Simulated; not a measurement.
# K2MnSe2O6, a composed functional: a self-consistent calculation at fixed positions

Program: an electronic-structure code (development build), plane waves with its own PAW datasets. The cell is strained, with displaced atoms. It was generated, and needn't be a real material.

## Input

Lengths are in Å, energies in eV and positions fractional. Keys for the starting density, mixing and convergence are left out.

```yaml
crystal:
  lattice:
    - [2.736673, 4.768321, 0.152389]
    - [-2.839109, 4.827462, 0.08149]
    - [0.112712, -3.048959, 6.132825]
  atoms:
    - { symbol: K, position: [0.198833, 0.198116, 0.587894] }
    - { symbol: K, position: [0.803577, 0.807032, 0.414203] }
    - { symbol: Mn, position: [0.994028, 0.002146, 0.99972] }
    - { symbol: Se, position: [0.640455, 0.628205, 0.887267] }
    - { symbol: Se, position: [0.375173, 0.370751, 0.118665] }
    - { symbol: O, position: [0.754228, 0.275001, 0.777459] }
    - { symbol: O, position: [0.753137, 0.746989, 0.774176] }
    - { symbol: O, position: [0.270915, 0.751477, 0.772528] }
    - { symbol: O, position: [0.25905, 0.724519, 0.231051] }
    - { symbol: O, position: [0.722653, 0.249126, 0.229716] }
    - { symbol: O, position: [0.243696, 0.250626, 0.226576] }
kpoints:
  mp_grid: { grid: [4, 4, 3], shift: [0.0, 0.5, 0.5] }
magnetization:
  spin_polarized: false
scf:
  occupations: { method: cold, width: 0.0652 }
  lower_state_search: "off"
hamiltonian:
  pseudopotentials: { kind: paw }
  xc:
    exchange: { pbe: { weight: 1.0, kappa: 0.497, mu: 0.115 } }
    correlation: pbe
basis:
  ecutwfc: 420
```

## Result

- Free energy: -21044.5863 eV per cell, -1913.1442 eV per atom (its zero depends on the PAW datasets)
- Energy extrapolated to zero smearing: -21044.5861 eV per cell
- Valence electrons: 101
- k-points at the start of the run: 24
- Spin: not polarised

Electrons near each atom are the smooth valence density's integral over a sphere (radii in Å: K 1.40, Mn 1.40, Se 1.40, O 0.95). The spheres may overlap, only waves up to 11 Å⁻¹ are summed, and the values aren't ionic charges.

| Atom | Electrons |
|---|---|
| K 1 | 7.85 |
| K 2 | 7.85 |
| Mn 3 | 14.27 |
| Se 4 | 17.11 |
| Se 5 | 17.19 |
| O 6 | 5.72 |
| O 7 | 5.83 |
| O 8 | 5.65 |
| O 9 | 5.71 |
| O 10 | 5.76 |
| O 11 | 5.75 |

Long-wave Fourier components of the smooth valence density, as its integral over the cell times exp(-iG·r), in electrons:

| h k l | d, Å | Re | Im |
|---|---|---|---|
| 0 0 1 | 6.204 | 26.6 | -0.35 |
| 0 1 0 | 4.709 | -2.67 | -0.30 |
| 1 0 0 | 4.676 | -2.08 | 1.22 |
| 1 1 -1 | 4.588 | -3.07 | 0.64 |
| 1 1 0 | 4.348 | 10.5 | 0.21 |
| 0 1 -1 | 4.308 | 11.5 | -0.26 |
| 1 0 -1 | 4.168 | 12.1 | 0.14 |
| 1 0 1 | 3.412 | -18.8 | 2.63 |
| 0 1 1 | 3.366 | -19.0 | -0.03 |
| 1 1 -2 | 3.260 | -18.8 | 0.17 |
| 0 0 2 | 3.102 | -8.08 | 0.51 |
| 1 1 1 | 3.012 | 36.7 | -1.01 |
| 0 1 -2 | 2.954 | 37.0 | 0.32 |
| 1 0 -2 | 2.871 | 36.8 | 0.27 |

This state isn't known to be the ground state.
